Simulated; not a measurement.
# F8PdHg2Rb2, r2SCAN: a self-consistent calculation at fixed positions

Program: an electronic-structure code (development build), plane waves with its own PAW datasets. The cell is a known structure type with other elements put in, then strained and with its atoms displaced. It was generated, and needn't be a real material.

## Input

Lengths are in Å, energies in eV and positions fractional. Keys for the starting density, mixing and convergence are left out.

```yaml
crystal:
  lattice:
    - [4.943523, 2.999091, -0.017399]
    - [4.844269, -2.833337, -0.040031]
    - [2.87075, 0.017029, -7.806846]
  atoms:
    - { symbol: F, position: [0.895224, 0.927267, 0.690612] }
    - { symbol: F, position: [0.100283, 0.067367, 0.299195] }
    - { symbol: Pd, position: [0.977452, 0.037175, 0.99797] }
    - { symbol: F, position: [0.347024, 0.357641, 0.497573] }
    - { symbol: F, position: [0.672599, 0.656537, 0.50492] }
    - { symbol: F, position: [0.905567, 0.378091, 0.86932] }
    - { symbol: F, position: [0.626043, 0.116889, 0.13618] }
    - { symbol: F, position: [0.089349, 0.622413, 0.131882] }
    - { symbol: F, position: [0.381814, 0.907359, 0.859138] }
    - { symbol: Hg, position: [0.132531, 0.121219, 0.616172] }
    - { symbol: Hg, position: [0.860629, 0.865149, 0.399483] }
    - { symbol: Rb, position: [0.399239, 0.405203, 0.827473] }
    - { symbol: Rb, position: [0.598595, 0.607913, 0.156142] }
kpoints:
  mp_grid: { grid: [4, 4, 3], shift: [0.0, 0.0, 0.5] }
magnetization:
  spin_polarized: false
scf:
  occupations: { method: gaussian, width: 0.0899 }
  lower_state_search: "off"
hamiltonian:
  pseudopotentials: { kind: paw }
  xc: r2scan
basis:
  ecutwfc: 500
```

## Result

- Free energy: -47676.7664 eV per cell, -3667.4436 eV per atom (its zero depends on the PAW datasets)
- Energy extrapolated to zero smearing: -47676.7664 eV per cell
- Valence electrons: 132
- k-points at the start of the run: 26
- Spin: not polarised

Electrons near each atom are the smooth valence density's integral over a sphere (radii in Å: F 0.96, Pd 1.40, Hg 1.40, Rb 1.40). The spheres may overlap, only waves up to 11 Å⁻¹ are summed, and the values aren't ionic charges.

| Atom | Electrons |
|---|---|
| F 1 | 6.70 |
| F 2 | 6.68 |
| Pd 3 | 17.71 |
| F 4 | 6.67 |
| F 5 | 6.79 |
| F 6 | 6.80 |
| F 7 | 6.73 |
| F 8 | 6.68 |
| F 9 | 6.68 |
| Hg 10 | 18.54 |
| Hg 11 | 18.84 |
| Rb 12 | 7.48 |
| Rb 13 | 7.48 |

Long-wave Fourier components of the smooth valence density, as its integral over the cell times exp(-iG·r), in electrons:

| h k l | d, Å | Re | Im |
|---|---|---|---|
| 0 0 1 | 7.790 | -3.97 | 2.02 |
| 1 0 0 | 4.997 | 31.1 | 3.41 |
| 0 1 0 | 4.843 | 31.6 | -2.25 |
| 1 1 1 | 4.742 | 36.9 | -3.02 |
| 1 0 1 | 4.610 | 13.0 | 1.35 |
| 1 1 0 | 4.581 | 11.8 | -0.71 |
| 0 1 1 | 4.521 | 11.7 | -3.86 |
| 0 0 2 | 3.895 | 14.1 | -1.66 |
| 1 0 -1 | 3.893 | -15.6 | 0.49 |
| 0 1 -1 | 3.799 | -17.3 | -6.40 |
| 1 1 2 | 3.670 | -4.31 | -0.47 |
| 1 1 -1 | 3.455 | -1.11 | -3.40 |
| 1 0 2 | 3.390 | -1.43 | 4.45 |
| 0 1 2 | 3.368 | -5.59 | -0.84 |

This state isn't known to be the ground state.
